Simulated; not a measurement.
# TiS2Li, HSE06: a self-consistent calculation at fixed positions

Program: an electronic-structure code (development build), plane waves with its own PAW datasets. The cell matches entry 1508368 of the Crystallography Open Database, at 1.042 times its volume per atom.

## Input

Lengths are in Å, energies in eV and positions fractional. Keys for the starting density, mixing and convergence are left out.

```yaml
crystal:
  lattice:
    - [3.45522415, 0.0, 0.0]
    - [-1.72761208, 2.99231395, 0.0]
    - [0.0, 0.0, 5.77803836]
  atoms:
    - { symbol: Ti, position: [0.0, 0.0, 0.0], spin: 1.0 }
    - { symbol: S, position: [0.3333, 0.6667, 0.25] }
    - { symbol: S, position: [0.6667, 0.3333, 0.75] }
    - { symbol: Li, position: [0.0, 0.0, 0.5] }
kpoints:
  mp_grid: { grid: [6, 6, 3], shift: [0, 0, 0] }
magnetization:
  spin_polarized: true
scf:
  occupations: { method: fermi_dirac, width: 0.1226 }
hamiltonian:
  pseudopotentials: { kind: paw }
  xc: hse06
basis:
  ecutwfc: 420
```

## Result

- Free energy: -4515.0711 eV per cell, -1128.7678 eV per atom (its zero depends on the PAW datasets)
- Energy extrapolated to zero smearing: -4515.0693 eV per cell
- Valence electrons: 27
- k-points at the start of the run: 34
- Spin: collinear
- Total spin moment of the cell: about 1.0 μB

Electrons near each atom are the smooth valence density's integral over a sphere (radii in Å: Ti 1.40, S 1.32, Li 1.40). The spheres may overlap, only waves up to 11 Å⁻¹ are summed, and the values aren't ionic charges. The spin moments are the program's own, from other spheres that don't overlap.

| Atom | Electrons | Spin moment, μB |
|---|---|---|
| Ti 1 | 11.01 | 0.75 |
| S 2 | 5.54 | 0.00 |
| S 3 | 5.54 | 0.00 |
| Li 4 | 3.10 | 0.00 |

Long-wave Fourier components of the smooth valence density, as its integral over the cell times exp(-iG·r), in electrons:

| h k l | d, Å | Re | Im |
|---|---|---|---|
| 0 0 1 | 5.778 | 7.64 | 0.00 |
| 1 0 0 | 2.992 | 6.45 | 0.00 |
| 0 1 0 | 2.992 | 6.45 | 0.00 |
| 1 -1 0 | 2.992 | 6.45 | 0.00 |
| 0 0 2 | 2.889 | 3.73 | 0.00 |
| 0 1 1 | 2.657 | 8.43 | 0.00 |
| 0 1 -1 | 2.657 | 1.13 | 0.00 |
| 1 0 1 | 2.657 | 1.13 | 0.00 |
| 1 0 -1 | 2.657 | 8.43 | 0.00 |
| 1 -1 1 | 2.657 | 8.43 | 0.00 |
| 1 -1 -1 | 2.657 | 1.13 | 0.00 |
| 1 0 2 | 2.078 | 7.36 | 0.00 |
| 1 0 -2 | 2.078 | 7.50 | 0.00 |
| 0 1 2 | 2.078 | 7.50 | 0.00 |

This state isn't known to be the ground state. A hybrid can settle in a wrong state on a partly filled d or f shell, so these values are doubtful.
